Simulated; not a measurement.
# Mn2Cr4S8Ga, PBE: a self-consistent calculation at fixed positions

Program: an electronic-structure code (development build), plane waves with its own PAW datasets. The cell is a crystal's, with a point defect. It was generated, and needn't be a real material.

## Input

Lengths are in Å, energies in eV and positions fractional. Keys for the starting density, mixing and convergence are left out.

```yaml
crystal:
  lattice:
    - [-0.003639, 5.183932, 5.184115]
    - [5.189586, 0.001582, 5.178894]
    - [5.192512, 5.181636, -0.001344]
  atoms:
    - { symbol: Mn, position: [0.995806, 0.005734, 0.009335] }
    - { symbol: Mn, position: [0.241875, 0.249008, 0.25907] }
    - { symbol: Cr, position: [0.628006, 0.609744, 0.624661] }
    - { symbol: Cr, position: [0.125267, 0.618962, 0.625271] }
    - { symbol: Cr, position: [0.620313, 0.623817, 0.118808] }
    - { symbol: Cr, position: [0.626184, 0.12455, 0.619502] }
    - { symbol: S, position: [0.381144, 0.38946, 0.395288] }
    - { symbol: S, position: [0.397185, 0.870152, 0.86834] }
    - { symbol: S, position: [0.38005, 0.400848, 0.845636] }
    - { symbol: S, position: [0.866106, 0.40699, 0.870768] }
    - { symbol: S, position: [0.845149, 0.396976, 0.37465] }
    - { symbol: S, position: [0.876103, 0.856025, 0.863354] }
    - { symbol: S, position: [0.398883, 0.84518, 0.373345] }
    - { symbol: S, position: [0.864437, 0.85983, 0.407325] }
    - { symbol: Ga, position: [0.227454, 0.921237, 0.174049] }
kpoints:
  mp_grid: { grid: [3, 3, 3], shift: [0.0, 0.0, 0.0] }
magnetization:
  spin_polarized: false
scf:
  occupations: { method: tetrahedron }
  lower_state_search: "off"
hamiltonian:
  pseudopotentials: { kind: paw }
  xc: pbe
basis:
  ecutwfc: 420
```

## Result

- Free energy: -32306.6343 eV per cell, -2153.7756 eV per atom (its zero depends on the PAW datasets)
- Valence electrons: 147
- k-points at the start of the run: 14
- Spin: not polarised

Electrons near each atom are the smooth valence density's integral over a sphere (radii in Å: Mn 1.40, Cr 1.40, S 1.32, Ga 1.40). The spheres may overlap, only waves up to 11 Å⁻¹ are summed, and the values aren't ionic charges.

| Atom | Electrons |
|---|---|
| Mn 1 | 14.53 |
| Mn 2 | 14.25 |
| Cr 3 | 13.22 |
| Cr 4 | 13.29 |
| Cr 5 | 13.36 |
| Cr 6 | 13.11 |
| S 7 | 5.37 |
| S 8 | 5.57 |
| S 9 | 5.31 |
| S 10 | 5.34 |
| S 11 | 5.33 |
| S 12 | 5.28 |
| S 13 | 5.57 |
| S 14 | 5.40 |
| Ga 15 | 12.90 |

Long-wave Fourier components of the smooth valence density, as its integral over the cell times exp(-iG·r), in electrons:

| h k l | d, Å | Re | Im |
|---|---|---|---|
| 1 0 0 | 5.992 | -3.97 | -4.74 |
| 0 0 1 | 5.989 | -1.61 | -4.69 |
| 1 1 1 | 5.987 | -11.4 | -18.5 |
| 0 1 0 | 5.984 | 1.50 | 11.3 |
| 0 1 1 | 5.193 | 9.95 | -6.90 |
| 1 1 0 | 5.182 | 7.15 | -9.94 |
| 1 0 1 | 5.182 | -8.54 | -6.82 |
| 1 0 -1 | 3.670 | 32.6 | -2.27 |
| 1 -1 0 | 3.668 | 20.1 | -8.76 |
| 1 1 2 | 3.668 | 13.4 | -2.76 |
| 1 2 1 | 3.666 | 23.9 | -12.1 |
| 2 1 1 | 3.666 | 13.7 | 3.16 |
| 0 1 -1 | 3.663 | 23.3 | 13.2 |
| 1 -1 -1 | 3.132 | 27.9 | 17.7 |

This state isn't known to be the ground state.
